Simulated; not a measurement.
# Ag2InLa, r2SCAN: a self-consistent calculation at fixed positions

Program: an electronic-structure code (development build), plane waves with its own PAW datasets. The cell is strained, with displaced atoms. It was generated, and needn't be a real material.

## Input

Lengths are in Å, energies in eV and positions fractional. Keys for the starting density, mixing and convergence are left out.

```yaml
crystal:
  lattice:
    - [0.005258, 3.577361, 3.606604]
    - [3.539537, 0.015241, 3.596622]
    - [3.527249, 3.55509, 0.027529]
  atoms:
    - { symbol: Ag, position: [0.24633, 0.260943, 0.242884] }
    - { symbol: Ag, position: [0.734756, 0.725571, 0.771688] }
    - { symbol: In, position: [0.022572, 0.005122, 0.975191] }
    - { symbol: La, position: [0.498648, 0.46004, 0.5315] }
kpoints:
  mp_grid: { grid: [5, 5, 5], shift: [0.0, 0.0, 0.5] }
magnetization:
  spin_polarized: false
scf:
  occupations: { method: fermi_dirac }
  lower_state_search: "off"
hamiltonian:
  pseudopotentials: { kind: paw }
  xc: r2scan
basis:
  ecutwfc: 500
```

## Result

- Free energy: -27085.8226 eV per cell, -6771.4557 eV per atom (its zero depends on the PAW datasets)
- Energy extrapolated to zero smearing: -27085.7974 eV per cell
- Valence electrons: 62
- k-points at the start of the run: 63
- Spin: not polarised

Electrons near each atom are the smooth valence density's integral over a sphere (radii in Å: Ag 1.40, In 1.40, La 1.40). The spheres may overlap, only waves up to 11 Å⁻¹ are summed, and the values aren't ionic charges.

| Atom | Electrons |
|---|---|
| Ag 1 | 18.15 |
| Ag 2 | 18.14 |
| In 3 | 11.48 |
| La 4 | 8.26 |

Long-wave Fourier components of the smooth valence density, as the integral over the cell of the density times exp(-iG·r), in electrons:

| h k l | d, Å | Re | Im |
|---|---|---|---|
| 1 1 1 | 4.128 | 5.14 | -0.45 |
| 1 0 0 | 4.120 | 2.21 | -1.46 |
| 0 1 0 | 4.105 | 0.25 | -1.97 |
| 0 0 1 | 4.086 | 6.16 | 2.55 |
| 1 1 0 | 3.588 | -14.3 | -3.02 |
| 1 0 1 | 3.558 | -14.5 | -1.24 |
| 0 1 1 | 3.531 | -14.5 | 1.43 |
| 2 1 1 | 2.540 | 30.8 | 1.71 |
| 1 2 1 | 2.523 | 30.4 | 2.64 |
| 0 1 -1 | 2.513 | 29.9 | 1.87 |
| 1 0 -1 | 2.510 | 30.1 | 0.97 |
| 1 -1 0 | 2.509 | 30.6 | -0.96 |
| 1 1 2 | 2.504 | 30.6 | 0.73 |
| 2 2 1 | 2.167 | -0.34 | -2.20 |

This state isn't known to be the ground state.
